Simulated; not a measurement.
# In6S6Pt4, a composed functional: a self-consistent calculation at fixed positions

Program: an electronic-structure code (development build), plane waves with its own PAW datasets. The cell is a known structure type with other elements put in, at an estimated volume. It was generated, and needn't be a real material.

## Input

Lengths are in Å, energies in eV and positions fractional. Keys for the starting density, mixing and convergence are left out.

```yaml
crystal:
  lattice:
    - [0.0, 4.000714, 0.0]
    - [4.000714, 0.0, 0.0]
    - [2.000357, 2.000357, -20.816628]
  atoms:
    - { symbol: In, position: [0.05699, 0.05699, 0.88602] }
    - { symbol: In, position: [0.94301, 0.94301, 0.11398] }
    - { symbol: In, position: [0.20865, 0.20865, 0.5827] }
    - { symbol: In, position: [0.79135, 0.79135, 0.4173] }
    - { symbol: In, position: [0.38245, 0.38245, 0.2351] }
    - { symbol: In, position: [0.61755, 0.61755, 0.7649] }
    - { symbol: S, position: [0.14595, 0.14595, 0.7081] }
    - { symbol: S, position: [0.85405, 0.85405, 0.2919] }
    - { symbol: S, position: [0.287, 0.287, 0.426] }
    - { symbol: S, position: [0.713, 0.713, 0.574] }
    - { symbol: S, position: [0.47748, 0.47748, 0.04504] }
    - { symbol: S, position: [0.52252, 0.52252, 0.95496] }
    - { symbol: Pt, position: [0.5852, 0.0852, 0.8296] }
    - { symbol: Pt, position: [0.0852, 0.5852, 0.8296] }
    - { symbol: Pt, position: [0.4148, 0.9148, 0.1704] }
    - { symbol: Pt, position: [0.9148, 0.4148, 0.1704] }
kpoints:
  mp_grid: { grid: [5, 5, 1], shift: [0.0, 0.0, 0.0] }
magnetization:
  spin_polarized: false
scf:
  occupations: { method: cold, width: 0.0341 }
  lower_state_search: "off"
hamiltonian:
  pseudopotentials: { kind: paw }
  xc:
    exchange: { pbe: { weight: 1.0, kappa: 1.065, mu: 0.1128 } }
    correlation: { pbe: { weight: 1.0, beta: 0.067 } }
basis:
  ecutwfc: 420
```

## Result

- Free energy: -87730.2073 eV per cell, -5483.1380 eV per atom (its zero depends on the PAW datasets)
- Energy extrapolated to zero smearing: -87730.2074 eV per cell
- Valence electrons: 186
- k-points at the start of the run: 9
- Spin: not polarised

Electrons near each atom are the smooth valence density's integral over a sphere (radii in Å: In 1.40, S 1.32, Pt 1.40). The spheres may overlap, only waves up to 11 Å⁻¹ are summed, and the values aren't ionic charges.

| Atom | Electrons |
|---|---|
| In 1 | 12.43 |
| In 2 | 12.43 |
| In 3 | 11.22 |
| In 4 | 11.22 |
| In 5 | 12.03 |
| In 6 | 12.03 |
| S 7 | 5.11 |
| S 8 | 5.11 |
| S 9 | 5.12 |
| S 10 | 5.12 |
| S 11 | 5.56 |
| S 12 | 5.56 |
| Pt 13 | 17.64 |
| Pt 14 | 17.64 |
| Pt 15 | 17.64 |
| Pt 16 | 17.64 |

Long-wave Fourier components of the smooth valence density, as its integral over the cell times exp(-iG·r), in electrons:

| h k l | d, Å | Re | Im |
|---|---|---|---|
| 0 0 1 | 20.817 | 31.3 | 0.00 |
| 0 0 2 | 10.408 | -39.0 | 0.00 |
| 0 0 3 | 6.939 | -71.8 | 0.00 |
| 0 0 4 | 5.204 | -30.4 | 0.00 |
| 0 0 5 | 4.163 | 39.1 | 0.00 |
| 0 1 0 | 3.982 | 3.76 | 0.00 |
| 0 1 1 | 3.982 | 3.76 | 0.00 |
| 1 0 0 | 3.982 | 3.76 | 0.00 |
| 1 0 1 | 3.982 | 3.76 | 0.00 |
| 0 1 2 | 3.844 | -1.91 | 0.00 |
| 0 1 -1 | 3.844 | -1.91 | 0.00 |
| 1 0 2 | 3.844 | -1.91 | 0.00 |
| 1 0 -1 | 3.844 | -1.91 | 0.00 |
| 0 1 3 | 3.606 | 15.3 | 0.00 |

This state isn't known to be the ground state.
